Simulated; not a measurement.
# Y4, PBE: a self-consistent calculation at fixed positions

Program: an electronic-structure code (development build), plane waves with its own PAW datasets. The cell is disordered. It was generated, and needn't be a real material.

## Input

Lengths are in Å, energies in eV and positions fractional. Keys for the starting density, mixing and convergence are left out.

```yaml
crystal:
  lattice:
    - [4.96147, 0.013394, -0.646233]
    - [0.099061, 4.878278, -0.739108]
    - [0.589394, 0.734727, 6.05612]
  atoms:
    - { symbol: "Y", position: [0.098916, 0.905739, 0.878985] }
    - { symbol: "Y", position: [0.626944, 0.424653, 0.867277] }
    - { symbol: "Y", position: [0.56265, 0.912466, 0.483438] }
    - { symbol: "Y", position: [0.16456, 0.419408, 0.263971] }
kpoints:
  mp_grid: { grid: [4, 4, 3], shift: [0.0, 0.0, 0.0] }
magnetization:
  spin_polarized: false
scf:
  occupations: { method: fermi_dirac }
  lower_state_search: "off"
hamiltonian:
  pseudopotentials: { kind: paw }
  xc: pbe
basis:
  ecutwfc: 420
```

## Result

- Free energy: -15392.7347 eV per cell, -3848.1837 eV per atom (its zero depends on the PAW datasets)
- Energy extrapolated to zero smearing: -15392.5559 eV per cell
- Valence electrons: 44
- k-points at the start of the run: 26
- Spin: not polarised

Electrons near each atom are the smooth valence density's integral over a sphere (radii in Å: Y 1.40). The spheres may overlap, only waves up to 11 Å⁻¹ are summed, and the values aren't ionic charges.

| Atom | Electrons |
|---|---|
| Y 1 | 8.85 |
| Y 2 | 8.85 |
| Y 3 | 8.81 |
| Y 4 | 8.81 |

Long-wave Fourier components of the smooth valence density, as its integral over the cell times exp(-iG·r), in electrons:

| h k l | d, Å | Re | Im |
|---|---|---|---|
| 0 0 1 | 6.124 | 2.83 | 2.97 |
| 1 0 0 | 4.997 | -2.40 | -2.76 |
| 0 1 0 | 4.929 | -0.67 | 1.14 |
| 1 0 -1 | 3.931 | 13.0 | 0.83 |
| 0 1 -1 | 3.890 | -1.94 | -7.13 |
| 1 0 1 | 3.814 | 0.32 | -4.06 |
| 0 1 1 | 3.791 | -8.08 | 2.05 |
| 1 1 0 | 3.583 | 0.60 | 0.00 |
| 1 -1 0 | 3.439 | 0.14 | -0.43 |
| 1 1 -1 | 3.150 | 9.09 | -13.4 |
| 0 0 2 | 3.062 | -0.28 | 12.6 |
| 1 1 1 | 3.039 | 16.5 | 11.6 |
| 1 -1 -1 | 3.002 | -7.20 | -14.3 |
| 1 -1 1 | 2.995 | 17.8 | -8.52 |

This state isn't known to be the ground state.
